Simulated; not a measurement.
# GaF4, r2SCAN: a self-consistent calculation at fixed positions

Program: an electronic-structure code (development build), plane waves with its own PAW datasets. The system is an isolated atom, molecule or cluster in a periodic box.

## Input

Lengths are in Å, energies in eV and positions fractional. Keys for the starting density, mixing and convergence are left out.

```yaml
crystal:
  lattice:
    - [14.108917, 0.0, 0.0]
    - [0.0, 13.898964, 0.0]
    - [0.0, 0.0, 13.813794]
  atoms:
    - { symbol: Ga, position: [0.502928761, 0.476652118, 0.532206409] }
    - { symbol: F, position: [0.482121338, 0.586055701, 0.560944232] }
    - { symbol: F, position: [0.523867188, 0.46505036, 0.416496517] }
    - { symbol: F, position: [0.407784465, 0.413944299, 0.557687004] }
    - { symbol: F, position: [0.592215535, 0.432987384, 0.583503483] }
kpoints:
  mp_grid: { grid: [1, 1, 1], shift: [0.0, 0.0, 0.0] }
magnetization:
  spin_polarized: true
scf:
  occupations: { method: fermi_dirac }
hamiltonian:
  pseudopotentials: { kind: paw }
  xc: r2scan
basis:
  ecutwfc: 500
```

## Result

- Free energy: -7024.7555 eV per cell, -1404.9511 eV per atom (its zero depends on the PAW datasets)
- Energy extrapolated to zero smearing: -7024.6642 eV per cell
- Valence electrons: 41
- k-points at the start of the run: 1
- Spin: collinear
- Total spin moment of the cell: about 1.0 μB

Electrons near each atom are the smooth valence density's integral over a sphere (radii in Å: Ga 1.40, F 0.96). The spheres may overlap, only waves up to 11 Å⁻¹ are summed, and the values aren't ionic charges. The spin moments are the program's own, from other spheres that don't overlap.

| Atom | Electrons | Spin moment, μB |
|---|---|---|
| Ga 1 | 16.58 | 0.05 |
| F 2 | 6.80 | 0.18 |
| F 3 | 6.75 | 0.23 |
| F 4 | 6.75 | 0.22 |
| F 5 | 6.83 | 0.18 |

Long-wave Fourier components of the smooth valence density, as its integral over the cell times exp(-iG·r), in electrons:

| h k l | d, Å | Re | Im |
|---|---|---|---|
| 1 0 0 | 14.109 | -37.9 | 0.48 |
| 0 1 0 | 13.899 | -37.4 | -6.20 |
| 0 0 1 | 13.814 | -37.2 | 7.58 |
| 1 1 0 | 9.901 | 35.0 | 4.28 |
| 1 -1 0 | 9.901 | 34.5 | -5.82 |
| 1 0 1 | 9.870 | 34.7 | -6.63 |
| 1 0 -1 | 9.870 | 34.3 | 6.39 |
| 0 1 1 | 9.798 | 35.0 | -0.98 |
| 0 1 -1 | 9.798 | 33.1 | 12.0 |
| 1 1 1 | 8.048 | -32.4 | 1.62 |
| 1 1 -1 | 8.048 | -31.1 | -9.76 |
| 1 -1 1 | 8.048 | -31.1 | 10.3 |
| 1 -1 -1 | 8.048 | -31.9 | -0.53 |
| 2 0 0 | 7.054 | 30.0 | -0.91 |

This state isn't known to be the ground state.
